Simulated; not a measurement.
# NiRh2Se4, r2SCAN with spin-orbit coupling: a self-consistent calculation at fixed positions

Program: an electronic-structure code (development build), plane waves with its own PAW datasets. The cell is strained, with displaced atoms. It was generated, and needn't be a real material.

## Input

Lengths are in Å, energies in eV and positions fractional. Keys for the starting density, mixing and convergence are left out.

```yaml
crystal:
  lattice:
    - [0.008643, 3.620659, 0.022216]
    - [6.461195, 0.014879, -0.037448]
    - [-2.976018, 1.770407, -5.567065]
  atoms:
    - { symbol: Ni, position: [0.981914, 0.010977, 0.022229], spin: 2, spin_axis: [0.04552, 0.24803, -0.96768] }
    - { symbol: Rh, position: [0.264404, 0.717254, 0.469167], spin: 1, spin_axis: [0.04552, 0.24803, -0.96768] }
    - { symbol: Rh, position: [0.737413, 0.278609, 0.520774], spin: 1, spin_axis: [0.04552, 0.24803, -0.96768] }
    - { symbol: Se, position: [0.359192, 0.987539, 0.277995] }
    - { symbol: Se, position: [0.585816, 0.025978, 0.755765] }
    - { symbol: Se, position: [0.871553, 0.453362, 0.224515] }
    - { symbol: Se, position: [0.133753, 0.551484, 0.747535] }
kpoints:
  mp_grid: { grid: [5, 3, 3], shift: [0.0, 0.5, 0.5] }
magnetization:
  noncollinear: true
  spin_orbit: true
scf:
  occupations: { method: fermi_dirac, width: 0.0337 }
hamiltonian:
  pseudopotentials: { kind: paw_fr }
  xc: r2scan
basis:
  ecutwfc: 500
```

## Result

- Free energy: -40562.6870 eV per cell, -5794.6696 eV per atom (its zero depends on the PAW datasets)
- Energy extrapolated to zero smearing: -40562.6806 eV per cell
- Valence electrons: 116
- k-points at the start of the run: 45
- Spin: spinor wavefunctions
- Total spin moment of the cell: about (0.0, 0.2, -0.8) μB

Electrons near each atom are the smooth valence density's integral over a sphere (radii in Å: Ni 1.38, Rh 1.40, Se 1.40). The spheres may overlap, only waves up to 11 Å⁻¹ are summed, and the values aren't ionic charges. The spin moments are the program's own, under a smooth weight round each atom that overlaps its neighbours', so an atom can show some of a neighbour's spin and they needn't add up to the total.

| Atom | Electrons | Spin moment (x, y, z), μB |
|---|---|---|
| Ni 1 | 17.58 | 0.03, 0.18, -0.71 |
| Rh 2 | 16.34 | 0.00, -0.01, 0.02 |
| Rh 3 | 16.34 | 0.00, -0.01, 0.03 |
| Se 4 | 15.19 | 0.00, 0.00, -0.01 |
| Se 5 | 15.06 | 0.00, 0.00, -0.02 |
| Se 6 | 15.09 | 0.00, 0.01, -0.02 |
| Se 7 | 15.13 | 0.00, 0.01, -0.02 |

Long-wave Fourier components of the smooth valence density, as the integral over the cell of the density times exp(-iG·r), in electrons:

| h k l | d, Å | Re | Im |
|---|---|---|---|
| 0 1 0 | 5.716 | 11.8 | -1.99 |
| 0 0 1 | 5.595 | -12.7 | -2.80 |
| 0 1 -1 | 5.472 | 18.4 | 0.14 |
| 1 0 0 | 3.457 | 10.7 | -1.70 |
| 1 0 1 | 3.433 | 16.8 | -0.07 |
| 0 1 1 | 3.302 | 14.6 | -3.37 |
| 0 2 -1 | 3.227 | 17.5 | 1.13 |
| 1 1 0 | 3.164 | 11.6 | -0.89 |
| 0 1 -2 | 3.161 | 16.8 | -5.08 |
| 1 -1 1 | 3.150 | 12.5 | -1.42 |
| 0 2 0 | 2.858 | 31.6 | -4.61 |
| 0 0 2 | 2.797 | -8.51 | -1.66 |
| 1 -1 0 | 2.787 | -41.1 | -0.86 |
| 1 1 1 | 2.771 | -39.6 | -3.44 |

This state isn't known to be the ground state.
